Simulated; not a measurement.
# Ge8Pt4Ba4, r2SCAN: a self-consistent calculation at fixed positions

Program: an electronic-structure code (development build), plane waves with its own PAW datasets. The cell is a known structure type with other elements put in, at an estimated volume. It was generated, and needn't be a real material.

## Input

Lengths are in Å, energies in eV and positions fractional. Keys for the starting density, mixing and convergence are left out.

```yaml
crystal:
  lattice:
    - [0.0, 0.0, 9.033733]
    - [4.47538, 0.0, 0.0]
    - [2.23769, 8.449289, -4.516866]
  atoms:
    - { symbol: Ge, position: [0.5716, 0.4284, 0.1432] }
    - { symbol: Ge, position: [0.4284, 0.5716, 0.8568] }
    - { symbol: Ge, position: [0.0552, 0.4448, 0.1104] }
    - { symbol: Ge, position: [0.9448, 0.5552, 0.8896] }
    - { symbol: Pt, position: [0.3918, 0.3695, 0.261] }
    - { symbol: Pt, position: [0.1308, 0.6305, 0.739] }
    - { symbol: Pt, position: [0.6082, 0.6305, 0.739] }
    - { symbol: Pt, position: [0.8692, 0.3695, 0.261] }
    - { symbol: Ba, position: [0.2388, 0.0, 0.0] }
    - { symbol: Ba, position: [0.7612, 0.0, 0.0] }
    - { symbol: Ge, position: [0.6418, 0.1917, 0.6166] }
    - { symbol: Ge, position: [0.0252, 0.8083, 0.3834] }
    - { symbol: Ge, position: [0.3582, 0.8083, 0.3834] }
    - { symbol: Ge, position: [0.9748, 0.1917, 0.6166] }
    - { symbol: Ba, position: [0.7108, 0.7892, 0.4216] }
    - { symbol: Ba, position: [0.2892, 0.2108, 0.5784] }
kpoints:
  mp_grid: { grid: [3, 4, 2], shift: [0.0, 0.5, 0.0] }
magnetization:
  spin_polarized: false
scf:
  occupations: { method: fermi_dirac, width: 0.0307 }
  lower_state_search: "off"
hamiltonian:
  pseudopotentials: { kind: paw }
  xc: r2scan
basis:
  ecutwfc: 500
```

## Result

- Free energy: -108433.5118 eV per cell, -6777.0945 eV per atom (its zero depends on the PAW datasets)
- Energy extrapolated to zero smearing: -108433.5035 eV per cell
- Valence electrons: 224
- k-points at the start of the run: 12
- Spin: not polarised

Electrons near each atom are the smooth valence density's integral over a sphere (radii in Å: Ge 1.40, Pt 1.40, Ba 1.40). The spheres may overlap, only waves up to 11 Å⁻¹ are summed, and the values aren't ionic charges.

| Atom | Electrons |
|---|---|
| Ge 1 | 13.36 |
| Ge 2 | 13.36 |
| Ge 3 | 13.70 |
| Ge 4 | 13.70 |
| Pt 5 | 17.16 |
| Pt 6 | 17.16 |
| Pt 7 | 17.16 |
| Pt 8 | 17.16 |
| Ba 9 | 7.51 |
| Ba 10 | 7.51 |
| Ge 11 | 12.90 |
| Ge 12 | 12.90 |
| Ge 13 | 12.90 |
| Ge 14 | 12.90 |
| Ba 15 | 7.54 |
| Ba 16 | 7.54 |

Long-wave Fourier components of the smooth valence density, as its integral over the cell times exp(-iG·r), in electrons:

| h k l | d, Å | Re | Im |
|---|---|---|---|
| 0 0 1 | 8.449 | -5.08 | 0.00 |
| 1 0 0 | 7.967 | 4.31 | 0.00 |
| 1 0 -1 | 7.967 | 4.30 | 0.00 |
| 1 0 1 | 4.780 | -1.66 | 0.00 |
| 1 0 -2 | 4.780 | -1.66 | 0.00 |
| 2 0 -1 | 4.517 | -33.2 | 0.00 |
| 0 1 0 | 4.326 | -50.1 | 0.00 |
| 0 1 1 | 4.326 | -50.1 | 0.00 |
| 0 0 2 | 4.225 | -33.7 | 0.00 |
| 1 1 0 | 4.010 | 16.4 | 0.00 |
| 1 -1 -1 | 4.010 | 16.4 | 0.00 |
| 2 0 0 | 3.983 | 31.3 | 0.00 |
| 2 0 -2 | 3.983 | 31.3 | 0.00 |
| 1 1 1 | 3.623 | -10.5 | 0.00 |

This state isn't known to be the ground state.
